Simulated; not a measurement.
# Ce3GaB3, a composed functional: a self-consistent calculation at fixed positions

Program: an electronic-structure code (development build), plane waves with its own PAW datasets. The cell is a known structure type with other elements put in, at an estimated volume. It was generated, and needn't be a real material.

## Input

Lengths are in Å, energies in eV and positions fractional. Keys for the starting density, mixing and convergence are left out.

```yaml
crystal:
  lattice:
    - [5.143178, 0.0, 0.0]
    - [0.0, 5.143178, 0.0]
    - [0.0, 0.0, 5.143178]
  atoms:
    - { symbol: Ce, position: [0.5, 0.5, 0.0] }
    - { symbol: Ce, position: [0.0, 0.5, 0.5] }
    - { symbol: Ce, position: [0.5, 0.0, 0.5] }
    - { symbol: Ga, position: [0.5, 0.5, 0.5] }
    - { symbol: B, position: [0.5, 0.0, 0.0] }
    - { symbol: B, position: [0.0, 0.5, 0.0] }
    - { symbol: B, position: [0.0, 0.0, 0.5] }
kpoints:
  mp_grid: { grid: [4, 4, 4], shift: [0.5, 0.5, 0.5] }
magnetization:
  spin_polarized: false
scf:
  occupations: { method: fermi_dirac }
  lower_state_search: "off"
hamiltonian:
  pseudopotentials: { kind: paw }
  xc:
    exchange: { pbe: { weight: 1.0, kappa: 0.452, mu: 0.1017 } }
    correlation: lda
basis:
  ecutwfc: 420
```

## Result

- Free energy: -23749.5731 eV per cell, -3392.7962 eV per atom (its zero depends on the PAW datasets)
- Energy extrapolated to zero smearing: -23749.3489 eV per cell
- Valence electrons: 58
- k-points at the start of the run: 4
- Spin: not polarised

Electrons near each atom are the smooth valence density's integral over a sphere (radii in Å: Ce 1.40, Ga 1.40, B 1.15). The spheres may overlap, only waves up to 11 Å⁻¹ are summed, and the values aren't ionic charges.

| Atom | Electrons |
|---|---|
| Ce 1 | 9.73 |
| Ce 2 | 9.73 |
| Ce 3 | 9.73 |
| Ga 4 | 13.02 |
| B 5 | 2.50 |
| B 6 | 2.50 |
| B 7 | 2.50 |

Long-wave Fourier components of the smooth valence density, as its integral over the cell times exp(-iG·r), in electrons:

| h k l | d, Å | Re | Im |
|---|---|---|---|
| 0 0 1 | 5.143 | -17.4 | 0.00 |
| 0 1 0 | 5.143 | -17.4 | 0.00 |
| 1 0 0 | 5.143 | -17.4 | 0.00 |
| 0 1 1 | 3.637 | 2.25 | 0.00 |
| 0 1 -1 | 3.637 | 2.25 | 0.00 |
| 1 0 1 | 3.637 | 2.25 | 0.00 |
| 1 0 -1 | 3.637 | 2.25 | 0.00 |
| 1 1 0 | 3.637 | 2.25 | 0.00 |
| 1 -1 0 | 3.637 | 2.25 | 0.00 |
| 1 1 1 | 2.969 | 0.43 | 0.00 |
| 1 1 -1 | 2.969 | 0.43 | 0.00 |
| 1 -1 1 | 2.969 | 0.43 | 0.00 |
| 1 -1 -1 | 2.969 | 0.43 | 0.00 |
| 0 0 2 | 2.572 | 21.4 | 0.00 |

This state isn't known to be the ground state.
